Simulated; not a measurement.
# Al2O4H2, a composed functional: a self-consistent calculation at fixed positions

Program: an electronic-structure code (development build), plane waves with its own PAW datasets. The cell is a known structure type with other elements put in, at an estimated volume. It was generated, and needn't be a real material.

## Input

Lengths are in Å, energies in eV and positions fractional. Keys for the starting density, mixing and convergence are left out.

```yaml
crystal:
  lattice:
    - [4.906764, 0.0, 0.0]
    - [0.0, 4.336497, 0.0]
    - [0.0, 0.0, 2.983738]
  atoms:
    - { symbol: Al, position: [0.0, 0.256, 0.0] }
    - { symbol: Al, position: [0.5, 0.744, 0.5] }
    - { symbol: O, position: [0.364, 0.469, 0.0] }
    - { symbol: O, position: [0.864, 0.531, 0.5] }
    - { symbol: O, position: [0.667, 0.003, 0.0] }
    - { symbol: O, position: [0.167, 0.997, 0.5] }
    - { symbol: H, position: [0.5275, 0.211, 0.0] }
    - { symbol: H, position: [0.0275, 0.789, 0.5] }
kpoints:
  mp_grid: { grid: [4, 4, 6], shift: [0.5, 0.0, 0.5] }
magnetization:
  spin_polarized: false
scf:
  occupations: { method: fermi_dirac }
  lower_state_search: "off"
hamiltonian:
  pseudopotentials: { kind: paw }
  xc: { exchange: rpbe, correlation: lyp }
basis:
  ecutwfc: 420
```

## Result

- Free energy: -3401.2082 eV per cell, -425.1510 eV per atom (its zero depends on the PAW datasets)
- Energy extrapolated to zero smearing: -3401.2082 eV per cell
- Valence electrons: 32
- k-points at the start of the run: 18
- Spin: not polarised

Electrons near each atom are the smooth valence density's integral over a sphere (radii in Å: Al 1.40, O 0.95, H 0.66). The spheres may overlap, only waves up to 11 Å⁻¹ are summed, and the values aren't ionic charges.

| Atom | Electrons |
|---|---|
| Al 1 | 2.82 |
| Al 2 | 2.82 |
| O 3 | 5.80 |
| O 4 | 5.80 |
| O 5 | 5.88 |
| O 6 | 5.88 |
| H 7 | 0.83 |
| H 8 | 0.83 |

Long-wave Fourier components of the smooth valence density, as its integral over the cell times exp(-iG·r), in electrons:

| h k l | d, Å | Re | Im |
|---|---|---|---|
| 0 1 0 | 4.337 | 0.31 | 0.00 |
| 1 1 0 | 3.249 | -1.05 | 1.23 |
| 1 -1 0 | 3.249 | 1.05 | -1.23 |
| 1 0 1 | 2.549 | -9.87 | 1.03 |
| 1 0 -1 | 2.549 | -9.87 | 1.03 |
| 0 1 1 | 2.458 | 0.00 | -2.69 |
| 0 1 -1 | 2.458 | 0.00 | -2.69 |
| 2 0 0 | 2.453 | -3.99 | 0.70 |
| 1 1 1 | 2.198 | 0.82 | 11.2 |
| 1 1 -1 | 2.198 | 0.82 | 11.2 |
| 1 -1 1 | 2.198 | 0.82 | 11.2 |
| 1 -1 -1 | 2.198 | 0.82 | 11.2 |
| 0 2 0 | 2.168 | 12.6 | 0.00 |
| 2 1 0 | 2.135 | -2.33 | -12.4 |

This state isn't known to be the ground state.
